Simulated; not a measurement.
# AuZn2Tm, r2SCAN: a self-consistent calculation at fixed positions

Program: an electronic-structure code (development build), plane waves with its own PAW datasets. The cell is a known structure type with other elements put in, then strained and with its atoms displaced. It was generated, and needn't be a real material.

## Input

Lengths are in Å, energies in eV and positions fractional. Keys for the starting density, mixing and convergence are left out.

```yaml
crystal:
  lattice:
    - [-0.000823, 3.242928, 3.266915]
    - [3.242435, 0.003243, 3.262848]
    - [3.257437, 3.253864, -0.011759]
  atoms:
    - { symbol: Au, position: [0.986356, 0.010584, 0.997505] }
    - { symbol: Zn, position: [0.235365, 0.265282, 0.258839] }
    - { symbol: Zn, position: [0.735603, 0.756795, 0.747926] }
    - { symbol: Tm, position: [0.498132, 0.489035, 0.521552] }
kpoints:
  mp_grid: { grid: [5, 5, 5], shift: [0.5, 0.0, 0.0] }
magnetization:
  spin_polarized: false
scf:
  occupations: { method: fermi_dirac }
  lower_state_search: "off"
hamiltonian:
  pseudopotentials: { kind: paw }
  xc: r2scan
basis:
  ecutwfc: 500
```

## Result

- Free energy: -32738.5156 eV per cell, -8184.6289 eV per atom (its zero depends on the PAW datasets)
- Energy extrapolated to zero smearing: -32738.3516 eV per cell
- Valence electrons: 66
- k-points at the start of the run: 63
- Spin: not polarised

Electrons near each atom are the smooth valence density's integral over a sphere (radii in Å: Au 1.40, Zn 1.40, Tm 1.40). The spheres may overlap, only waves up to 11 Å⁻¹ are summed, and the values aren't ionic charges.

| Atom | Electrons |
|---|---|
| Au 1 | 17.95 |
| Zn 2 | 11.34 |
| Zn 3 | 11.34 |
| Tm 4 | 20.96 |

Long-wave Fourier components of the smooth valence density, as its integral over the cell times exp(-iG·r), in electrons:

| h k l | d, Å | Re | Im |
|---|---|---|---|
| 0 0 1 | 3.774 | -4.28 | 2.63 |
| 1 0 0 | 3.757 | -3.83 | 0.99 |
| 1 1 1 | 3.756 | -2.65 | 1.46 |
| 0 1 0 | 3.751 | -4.28 | -2.11 |
| 1 1 0 | 3.271 | 11.4 | 1.19 |
| 0 1 1 | 3.250 | 11.4 | -0.14 |
| 1 0 1 | 3.247 | 11.2 | -2.01 |
| 1 0 -1 | 2.311 | 35.9 | 4.14 |
| 0 1 -1 | 2.307 | 35.8 | 1.27 |
| 1 1 2 | 2.302 | 35.7 | -2.34 |
| 2 1 1 | 2.301 | 35.9 | 1.78 |
| 1 2 1 | 2.300 | 35.9 | -1.06 |
| 1 -1 0 | 2.292 | 35.6 | 2.83 |
| 1 1 -1 | 1.975 | -4.34 | -2.44 |

This state isn't known to be the ground state.
